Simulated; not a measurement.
# Ge2Ni2Ce2, a composed functional: a self-consistent calculation at fixed positions

Program: an electronic-structure code (development build), plane waves with its own PAW datasets. The cell is a known structure type with other elements put in, at an estimated volume. It was generated, and needn't be a real material.

## Input

Lengths are in Å, energies in eV and positions fractional. Keys for the starting density, mixing and convergence are left out.

```yaml
crystal:
  lattice:
    - [2.157762, 3.737351, 0.0]
    - [-2.157762, 3.737351, 0.0]
    - [0.0, 0.0, 7.678407]
  atoms:
    - { symbol: Ge, position: [0.3333, 0.3334, 0.2289] }
    - { symbol: Ge, position: [0.6666, 0.6667, 0.7289] }
    - { symbol: Ni, position: [0.3333, 0.3334, 0.77] }
    - { symbol: Ni, position: [0.6666, 0.6667, 0.27] }
    - { symbol: Ce, position: [0.0, 0.0, 0.0042] }
    - { symbol: Ce, position: [0.0, 0.0, 0.5042] }
kpoints:
  mp_grid: { grid: [3, 3, 1], shift: [0, 0, 0] }
magnetization:
  spin_polarized: false
scf:
  occupations: { method: fermi_dirac }
hamiltonian:
  pseudopotentials: { kind: paw }
  xc:
    exchange: pbe
    correlation: pbe
    exx: { coeff: 0.404, omega: 0.323 }
basis:
  ecutwfc: 420
```

## Result

The hybrid ran on the mesh above. Its free energy and density were then corrected to a 5×5×3 mesh, by adding the change that a PBE run showed between the two meshes.

- Free energy: -33431.1407 eV per cell, -5571.8568 eV per atom (its zero depends on the PAW datasets)
- Valence electrons: 88
- k-points at the start of the run: 4
- Spin: not polarised

Electrons near each atom are the smooth valence density's integral over a sphere (radii in Å: Ge 1.40, Ni 1.38, Ce 1.40). The spheres may overlap, only waves up to 11 Å⁻¹ are summed, and the values aren't ionic charges.

| Atom | Electrons |
|---|---|
| Ge 1 | 13.12 |
| Ge 2 | 13.12 |
| Ni 3 | 17.74 |
| Ni 4 | 17.74 |
| Ce 5 | 9.15 |
| Ce 6 | 9.15 |

Long-wave Fourier components of the smooth valence density, as the integral over the cell of the density times exp(-iG·r), in electrons:

| h k l | d, Å | Re | Im |
|---|---|---|---|
| 0 0 2 | 3.839 | -38.0 | 1.02 |
| 0 1 0 | 3.737 | -13.8 | 0.01 |
| 1 0 0 | 3.737 | -13.8 | -0.01 |
| 1 1 0 | 3.737 | -13.8 | 0.00 |
| 0 1 1 | 3.360 | 7.08 | -5.55 |
| 0 1 -1 | 3.360 | -7.09 | -5.54 |
| 1 0 1 | 3.360 | 7.09 | -5.54 |
| 1 0 -1 | 3.360 | -7.08 | -5.55 |
| 1 1 1 | 3.360 | -7.09 | 5.55 |
| 1 1 -1 | 3.360 | 7.09 | 5.55 |
| 0 1 2 | 2.678 | 28.1 | -1.19 |
| 0 1 -2 | 2.678 | 28.1 | 1.18 |
| 1 0 2 | 2.678 | 28.1 | -1.18 |
| 1 0 -2 | 2.678 | 28.1 | 1.19 |

This state isn't known to be the ground state. Spin polarisation was switched off, and a magnetic state may lie much lower.
